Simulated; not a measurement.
# Be2Se2, r2SCAN: a self-consistent calculation at fixed positions

Program: an electronic-structure code (development build), plane waves with its own PAW datasets. The cell is strained, with displaced atoms. It was generated, and needn't be a real material.

## Input

Lengths are in Å, energies in eV and positions fractional. Keys for the starting density, mixing and convergence are left out.

```yaml
crystal:
  lattice:
    - [-2.385738, 4.88928, 2.398375]
    - [2.497717, -0.008725, 2.527805]
    - [2.49637, 2.503645, -0.007377]
  atoms:
    - { symbol: Be, position: [0.971252, 0.98771, 0.013465] }
    - { symbol: Be, position: [0.490953, 0.495433, 0.988039] }
    - { symbol: Se, position: [0.120287, 0.34534, 0.265575] }
    - { symbol: Se, position: [0.646875, 0.851009, 0.250744] }
kpoints:
  mp_grid: { grid: [3, 6, 6], shift: [0.5, 0.5, 0.5] }
magnetization:
  spin_polarized: false
scf:
  occupations: { method: methfessel_paxton, width: 0.2894 }
  lower_state_search: "off"
hamiltonian:
  pseudopotentials: { kind: paw }
  xc: r2scan
basis:
  ecutwfc: 500
```

## Result

- Free energy: -11145.5294 eV per cell, -2786.3824 eV per atom (its zero depends on the PAW datasets)
- Energy extrapolated to zero smearing: -11145.5294 eV per cell
- Valence electrons: 36
- k-points at the start of the run: 54
- Spin: not polarised

Electrons near each atom are the smooth valence density's integral over a sphere (radii in Å: Be 1.31, Se 1.40). The spheres may overlap, only waves up to 11 Å⁻¹ are summed, and the values aren't ionic charges.

| Atom | Electrons |
|---|---|
| Be 1 | 2.91 |
| Be 2 | 2.32 |
| Se 3 | 15.43 |
| Se 4 | 15.57 |

Long-wave Fourier components of the smooth valence density, as the integral over the cell of the density times exp(-iG·r), in electrons:

| h k l | d, Å | Re | Im |
|---|---|---|---|
| 1 0 0 | 5.589 | 1.77 | 1.73 |
| 0 1 0 | 3.045 | 0.36 | -0.18 |
| 1 0 1 | 3.023 | 0.56 | -0.63 |
| 0 1 1 | 3.010 | 0.44 | 0.42 |
| 1 -1 0 | 2.893 | 5.77 | 20.9 |
| 0 0 1 | 2.892 | -0.05 | -21.4 |
| 1 1 1 | 2.880 | -0.32 | 21.5 |
| 2 0 0 | 2.795 | -1.34 | -20.3 |
| 1 1 0 | 2.498 | -18.3 | -2.04 |
| 2 0 1 | 2.475 | -18.1 | 3.18 |
| 1 -1 -1 | 2.468 | -18.0 | 3.31 |
| 1 0 -1 | 2.271 | -1.61 | 1.71 |
| 2 1 1 | 2.266 | -1.74 | 1.76 |
| 2 -1 0 | 2.264 | -1.28 | 2.36 |

This state isn't known to be the ground state.
